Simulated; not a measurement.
# Ga2F6, r2SCAN: a self-consistent calculation at fixed positions

Program: an electronic-structure code (development build), plane waves with its own PAW datasets. The cell is disordered. It was generated, and needn't be a real material.

## Input

Lengths are in Å, energies in eV and positions fractional. Keys for the starting density, mixing and convergence are left out.

```yaml
crystal:
  lattice:
    - [3.837723, -0.627456, -0.323487]
    - [1.113166, 4.843196, 0.375821]
    - [0.030198, 0.453271, 5.516092]
  atoms:
    - { symbol: Ga, position: [0.815519, 0.674022, 0.46131] }
    - { symbol: Ga, position: [0.343748, 0.198573, 0.430399] }
    - { symbol: F, position: [0.894505, 0.049191, 0.728024] }
    - { symbol: F, position: [0.538169, 0.851559, 0.980628] }
    - { symbol: F, position: [0.053868, 0.758337, 0.041878] }
    - { symbol: F, position: [0.813957, 0.118893, 0.146859] }
    - { symbol: F, position: [0.742609, 0.488855, 0.910557] }
    - { symbol: F, position: [0.25618, 0.396298, 0.959826] }
kpoints:
  mp_grid: { grid: [5, 4, 4], shift: [0.0, 0.0, 0.0] }
magnetization:
  spin_polarized: false
scf:
  occupations: { method: fermi_dirac }
  lower_state_search: "off"
hamiltonian:
  pseudopotentials: { kind: paw }
  xc: r2scan
basis:
  ecutwfc: 500
```

## Result

- Free energy: -12422.6136 eV per cell, -1552.8267 eV per atom (its zero depends on the PAW datasets)
- Energy extrapolated to zero smearing: -12422.4929 eV per cell
- Valence electrons: 68
- k-points at the start of the run: 42
- Spin: not polarised

Electrons near each atom are the smooth valence density's integral over a sphere (radii in Å: Ga 1.40, F 0.96). The spheres may overlap, only waves up to 11 Å⁻¹ are summed, and the values aren't ionic charges.

| Atom | Electrons |
|---|---|
| Ga 1 | 11.38 |
| Ga 2 | 11.33 |
| F 3 | 6.57 |
| F 4 | 6.44 |
| F 5 | 6.46 |
| F 6 | 6.55 |
| F 7 | 6.44 |
| F 8 | 6.47 |

Long-wave Fourier components of the smooth valence density, as its integral over the cell times exp(-iG·r), in electrons:

| h k l | d, Å | Re | Im |
|---|---|---|---|
| 0 0 1 | 5.439 | 6.66 | -1.90 |
| 0 1 0 | 4.910 | 2.01 | 0.08 |
| 0 1 1 | 3.979 | -3.52 | 2.42 |
| 1 0 0 | 3.876 | 4.92 | 9.59 |
| 0 1 -1 | 3.382 | -1.06 | 6.12 |
| 1 0 -1 | 3.318 | 3.76 | -1.69 |
| 1 1 0 | 3.155 | -12.3 | 6.62 |
| 1 0 1 | 3.016 | -1.66 | 1.68 |
| 1 -1 0 | 2.940 | 12.0 | -5.73 |
| 1 -1 -1 | 2.798 | -6.92 | 12.7 |
| 1 1 1 | 2.756 | 17.6 | 5.78 |
| 0 0 2 | 2.720 | 22.4 | 9.83 |
| 1 1 -1 | 2.704 | 9.42 | -4.57 |
| 0 1 2 | 2.562 | -7.48 | -1.25 |

This state isn't known to be the ground state.
